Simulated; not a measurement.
# MnSnNi2, PBE: a self-consistent calculation at fixed positions

Program: an electronic-structure code (development build), plane waves with its own PAW datasets. The cell is a crystal's, with a point defect. It was generated, and needn't be a real material.

## Input

Lengths are in Å, energies in eV and positions fractional. Keys for the starting density, mixing and convergence are left out.

```yaml
crystal:
  lattice:
    - [-0.029258, 3.096396, 3.112185]
    - [3.032811, 0.022555, 3.060371]
    - [3.05617, 3.067942, -0.000804]
  atoms:
    - { symbol: Mn, position: [0.489985, 0.490706, 0.527925] }
    - { symbol: Sn, position: [0.965515, 0.002354, 0.991756] }
    - { symbol: Ni, position: [0.240203, 0.209199, 0.225754] }
    - { symbol: Ni, position: [0.724465, 0.762474, 0.744037] }
kpoints:
  mp_grid: { grid: [5, 5, 5], shift: [0.5, 0.0, 0.5] }
magnetization:
  spin_polarized: false
scf:
  occupations: { method: fermi_dirac }
  lower_state_search: "off"
hamiltonian:
  pseudopotentials: { kind: paw }
  xc: pbe
basis:
  ecutwfc: 420
```

## Result

- Free energy: -21601.5828 eV per cell, -5400.3957 eV per atom (its zero depends on the PAW datasets)
- Energy extrapolated to zero smearing: -21601.4330 eV per cell
- Valence electrons: 65
- k-points at the start of the run: 63
- Spin: not polarised

Electrons near each atom are the smooth valence density's integral over a sphere (radii in Å: Mn 1.40, Sn 1.40, Ni 1.38). The spheres may overlap, only waves up to 11 Å⁻¹ are summed, and the values aren't ionic charges.

| Atom | Electrons |
|---|---|
| Mn 1 | 14.39 |
| Sn 2 | 12.44 |
| Ni 3 | 17.70 |
| Ni 4 | 17.68 |

Long-wave Fourier components of the smooth valence density, as its integral over the cell times exp(-iG·r), in electrons:

| h k l | d, Å | Re | Im |
|---|---|---|---|
| 1 0 0 | 3.589 | -3.77 | 1.14 |
| 0 0 1 | 3.546 | -0.29 | 2.65 |
| 1 1 1 | 3.544 | -7.32 | 1.47 |
| 0 1 0 | 3.510 | 2.72 | -0.37 |
| 1 1 0 | 3.086 | -8.22 | -2.51 |
| 1 0 1 | 3.071 | -8.50 | -4.66 |
| 0 1 1 | 3.059 | -7.65 | -5.88 |
| 2 1 1 | 2.195 | 33.9 | 11.5 |
| 1 0 -1 | 2.191 | 36.1 | 3.24 |
| 1 -1 0 | 2.169 | 35.5 | 1.83 |
| 1 1 2 | 2.165 | 33.4 | 8.14 |
| 0 1 -1 | 2.159 | 35.7 | 1.35 |
| 1 2 1 | 2.154 | 33.0 | 9.22 |
| 2 1 0 | 1.876 | -3.82 | 0.24 |

This state isn't known to be the ground state.
